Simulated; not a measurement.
# Lu2S2Rb2, a composed functional: a self-consistent calculation at fixed positions

Program: an electronic-structure code (development build), plane waves with its own PAW datasets. The cell is a known structure type with other elements put in, at an estimated volume. It was generated, and needn't be a real material.

## Input

Lengths are in Å, energies in eV and positions fractional. Keys for the starting density, mixing and convergence are left out.

```yaml
crystal:
  lattice:
    - [4.620653, 0.0, 0.0]
    - [0.0, 4.620653, 0.0]
    - [0.0, 0.0, 7.577496]
  atoms:
    - { symbol: Lu, position: [0.0, 0.0, 0.0] }
    - { symbol: Lu, position: [0.5, 0.5, 0.0] }
    - { symbol: S, position: [0.0, 0.5, 0.1798] }
    - { symbol: S, position: [0.5, 0.0, 0.8202] }
    - { symbol: Rb, position: [0.0, 0.5, 0.6576] }
    - { symbol: Rb, position: [0.5, 0.0, 0.3424] }
kpoints:
  mp_grid: { grid: [4, 4, 3], shift: [0.0, 0.0, 0.5] }
magnetization:
  spin_polarized: false
scf:
  occupations: { method: fermi_dirac }
  lower_state_search: "off"
hamiltonian:
  pseudopotentials: { kind: paw }
  xc: { exchange: { b88: 0.46, slater: 0.54 }, correlation: pbe }
basis:
  ecutwfc: 420
```

## Result

- Free energy: -37303.7072 eV per cell, -6217.2845 eV per atom (its zero depends on the PAW datasets)
- Energy extrapolated to zero smearing: -37303.6279 eV per cell
- Valence electrons: 80
- k-points at the start of the run: 12
- Spin: not polarised

Electrons near each atom are the smooth valence density's integral over a sphere (radii in Å: Lu 1.40, S 1.32, Rb 1.40). The spheres may overlap, only waves up to 11 Å⁻¹ are summed, and the values aren't ionic charges.

| Atom | Electrons |
|---|---|
| Lu 1 | 23.13 |
| Lu 2 | 23.13 |
| S 3 | 5.38 |
| S 4 | 5.38 |
| Rb 5 | 7.50 |
| Rb 6 | 7.50 |

Long-wave Fourier components of the smooth valence density, as its integral over the cell times exp(-iG·r), in electrons:

| h k l | d, Å | Re | Im |
|---|---|---|---|
| 0 0 1 | 7.577 | 42.7 | 0.00 |
| 0 1 1 | 3.945 | 0.00 | -2.38 |
| 0 1 -1 | 3.945 | 0.00 | 2.38 |
| 1 0 1 | 3.945 | 0.00 | 2.38 |
| 1 0 -1 | 3.945 | 0.00 | -2.38 |
| 0 0 2 | 3.789 | 30.0 | 0.00 |
| 1 1 0 | 3.267 | 20.7 | 0.00 |
| 1 -1 0 | 3.267 | 20.7 | 0.00 |
| 1 1 1 | 3.000 | 36.7 | 0.00 |
| 1 1 -1 | 3.000 | 36.7 | 0.00 |
| 1 -1 1 | 3.000 | 36.7 | 0.00 |
| 1 -1 -1 | 3.000 | 36.7 | 0.00 |
| 0 1 2 | 2.930 | 0.00 | 11.2 |
| 0 1 -2 | 2.930 | 0.00 | -11.2 |

This state isn't known to be the ground state.
